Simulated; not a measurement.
# Sb2, PBE: a self-consistent calculation at fixed positions

Program: an electronic-structure code (development build), plane waves with its own PAW datasets. The cell is a crystal's, with a point defect. It was generated, and needn't be a real material.

## Input

Lengths are in Å, energies in eV and positions fractional. Keys for the starting density, mixing and convergence are left out.

```yaml
crystal:
  lattice:
    - [4.302905, 0.068463, -0.114643]
    - [-2.092162, 3.698133, -0.094513]
    - [-0.179732, -0.274864, 6.703423]
  atoms:
    - { symbol: Sb, position: [0.003685, 0.994056, 0.001646] }
    - { symbol: Sb, position: [0.657285, 0.310951, 0.730015] }
kpoints:
  mp_grid: { grid: [5, 5, 3], shift: [0.5, 0.5, 0.0] }
magnetization:
  spin_polarized: false
scf:
  occupations: { method: gaussian, width: 0.1475 }
  lower_state_search: "off"
hamiltonian:
  pseudopotentials: { kind: paw }
  xc: pbe
basis:
  ecutwfc: 420
```

## Result

- Free energy: -12968.5443 eV per cell, -6484.2721 eV per atom (its zero depends on the PAW datasets)
- Energy extrapolated to zero smearing: -12968.5443 eV per cell
- Valence electrons: 30
- k-points at the start of the run: 38
- Spin: not polarised

Electrons near each atom are the smooth valence density's integral over a sphere (radii in Å: Sb 1.40). The spheres may overlap, only waves up to 11 Å⁻¹ are summed, and the values aren't ionic charges.

| Atom | Electrons |
|---|---|
| Sb 1 | 12.91 |
| Sb 2 | 12.91 |

Long-wave Fourier components of the smooth valence density, as its integral over the cell times exp(-iG·r), in electrons:

| h k l | d, Å | Re | Im |
|---|---|---|---|
| 0 0 1 | 6.680 | 11.5 | 13.0 |
| 1 0 0 | 3.768 | 4.69 | 8.48 |
| 0 1 0 | 3.722 | 6.50 | -9.24 |
| 1 -1 0 | 3.676 | 4.42 | -9.09 |
| 1 0 -1 | 3.410 | 18.5 | 4.18 |
| 0 1 -1 | 3.368 | 1.20 | 5.13 |
| 0 0 2 | 3.340 | 0.28 | -2.46 |
| 1 -1 -1 | 3.227 | 2.37 | 5.76 |
| 1 -1 1 | 3.215 | 17.6 | -4.96 |
| 1 0 1 | 3.168 | 2.21 | -6.30 |
| 0 1 1 | 3.146 | 18.0 | -2.09 |
| 1 0 -2 | 2.613 | 10.3 | -7.36 |
| 0 1 -2 | 2.591 | 12.3 | 6.69 |
| 1 -1 -2 | 2.478 | 13.0 | 4.56 |

This state isn't known to be the ground state.
